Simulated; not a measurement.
# Zr2O2Si2, a composed functional: a self-consistent calculation at fixed positions

Program: an electronic-structure code (development build), plane waves with its own PAW datasets. The cell is strained, with displaced atoms. It was generated, and needn't be a real material.

## Input

Lengths are in Å, energies in eV and positions fractional. Keys for the starting density, mixing and convergence are left out.

```yaml
crystal:
  lattice:
    - [3.51513, 0.004537, 0.002346]
    - [0.004537, 3.499719, 0.010272]
    - [0.005284, 0.023141, 7.930763]
  atoms:
    - { symbol: Zr, position: [0.983697, 0.472523, 0.254037] }
    - { symbol: Zr, position: [0.431405, 0.9344, 0.703915] }
    - { symbol: O, position: [0.118007, 0.363875, 0.59772] }
    - { symbol: O, position: [0.527228, 0.985543, 0.382603] }
    - { symbol: Si, position: [0.002925, 0.889063, 0.017115] }
    - { symbol: Si, position: [0.540078, 0.511298, 0.974501] }
kpoints:
  mp_grid: { grid: [3, 3, 1], shift: [0, 0, 0] }
magnetization:
  spin_polarized: false
scf:
  occupations: { method: fermi_dirac, width: 0.0292 }
hamiltonian:
  pseudopotentials: { kind: paw }
  xc:
    exchange: hjs_pbesol
    correlation: pbesol
    exx: { coeff: 0.288, omega: 0.151 }
basis:
  ecutwfc: 420
```

## Result

The hybrid ran on the mesh above. Its free energy and density were then corrected to a 5×5×3 mesh, by adding the change that a PBEsol run showed between the two meshes.

- Free energy: -10679.0842 eV per cell, -1779.8474 eV per atom (its zero depends on the PAW datasets)
- Valence electrons: 44
- k-points at the start of the run: 5
- Spin: not polarised

Electrons near each atom are the smooth valence density's integral over a sphere (radii in Å: Zr 1.40, O 0.95, Si 1.40). The spheres may overlap, only waves up to 11 Å⁻¹ are summed, and the values aren't ionic charges.

| Atom | Electrons |
|---|---|
| Zr 1 | 9.84 |
| Zr 2 | 9.85 |
| O 3 | 5.60 |
| O 4 | 5.50 |
| Si 5 | 3.97 |
| Si 6 | 3.85 |

Long-wave Fourier components of the smooth valence density, as its integral over the cell times exp(-iG·r), in electrons:

| h k l | d, Å | Re | Im |
|---|---|---|---|
| 0 0 1 | 7.931 | -5.61 | -0.87 |
| 0 0 2 | 3.965 | -7.94 | -3.28 |
| 1 0 0 | 3.515 | -0.53 | -4.29 |
| 0 1 0 | 3.500 | 0.81 | -0.54 |
| 1 0 1 | 3.215 | 7.71 | -3.87 |
| 1 0 -1 | 3.212 | -3.38 | 10.0 |
| 0 1 1 | 3.209 | -3.83 | 9.37 |
| 0 1 -1 | 3.195 | -1.76 | -3.38 |
| 0 0 3 | 2.644 | 8.51 | 2.36 |
| 1 0 2 | 2.632 | -5.03 | -4.13 |
| 0 1 2 | 2.632 | -1.74 | 2.36 |
| 1 0 -2 | 2.629 | 4.04 | 5.22 |
| 0 1 -2 | 2.616 | 2.49 | -4.94 |
| 1 1 0 | 2.483 | -14.2 | -4.60 |

This state isn't known to be the ground state.
